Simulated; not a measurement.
# CoMn, PBEsol: a self-consistent calculation at fixed positions

Program: an electronic-structure code (development build), plane waves with its own PAW datasets. The cell is a known structure type with other elements put in, at an estimated volume, with no exact symmetry. It was generated, and needn't be a real material.

## Input

Lengths are in Å, energies in eV and positions fractional. Keys for the starting density, mixing and convergence are left out.

```yaml
crystal:
  lattice:
    - [2.88654847, -0.07595609, 0.05955188]
    - [0.00584586, 2.84062462, 0.0606824]
    - [0.03810899, -0.01507178, 2.8405428]
  atoms:
    - { symbol: Co, position: [0.995468618, 0.015040444, 0.004749439], spin: 2.98, spin_axis: [-0.40011, 0.79743, 0.45169] }
    - { symbol: Mn, position: [0.49588556, 0.490260762, 0.525227679], spin: 4.47, spin_axis: [-0.9683, 0.21408, -0.12873] }
kpoints:
  mp_grid: { grid: [6, 6, 6], shift: [0.5, 0.5, 0.5] }
magnetization:
  noncollinear: true
  spin_orbit: false
scf:
  occupations: { method: fermi_dirac }
hamiltonian:
  pseudopotentials: { kind: paw }
  xc: pbesol
basis:
  ecutwfc: 420
```

## Result

The moments were held by a constraint that the input above leaves out: spin_locking {"lock_directions": true}.

- Free energy: -8961.5012 eV per cell, -4480.7506 eV per atom (its zero depends on the PAW datasets)
- Energy extrapolated to zero smearing: -8961.4685 eV per cell
- Valence electrons: 32
- k-points at the start of the run: 108
- Spin: spinor wavefunctions
- Total spin moment of the cell: about (-3.4, 1.6, 0.2) μB

Electrons near each atom are the smooth valence density's integral over a sphere (radii in Å: Co 1.39, Mn 1.40). The spheres may overlap, only waves up to 11 Å⁻¹ are summed, and the values aren't ionic charges. The spin moments are the program's own, under a smooth weight round each atom that overlaps its neighbours', so an atom can show some of a neighbour's spin and they needn't add up to the total.

| Atom | Electrons | Spin moment (x, y, z), μB |
|---|---|---|
| Co 1 | 16.91 | -0.59, 0.98, 0.53 |
| Mn 2 | 14.76 | -2.65, 0.59, -0.35 |

Long-wave Fourier components of the smooth valence density, as its integral over the cell times exp(-iG·r), in electrons:

| h k l | d, Å | Re | Im |
|---|---|---|---|
| 1 0 0 | 2.886 | 2.20 | 0.09 |
| 0 1 0 | 2.840 | 2.16 | -1.78 |
| 0 0 1 | 2.839 | 2.32 | 1.23 |
| 1 0 1 | 2.060 | 17.3 | -1.03 |
| 1 -1 0 | 2.049 | 17.3 | 0.92 |
| 0 1 1 | 2.025 | 17.0 | -1.92 |
| 1 1 0 | 2.000 | 16.9 | 0.02 |
| 0 1 -1 | 1.991 | 16.7 | 1.00 |
| 1 0 -1 | 1.990 | 16.7 | 1.90 |
| 1 -1 1 | 1.671 | 2.01 | 1.91 |
| 1 1 1 | 1.663 | 1.91 | -0.33 |
| 1 -1 -1 | 1.652 | 1.88 | 0.47 |
| 1 1 -1 | 1.608 | 2.07 | -1.67 |
| 2 0 0 | 1.443 | 11.6 | 0.63 |
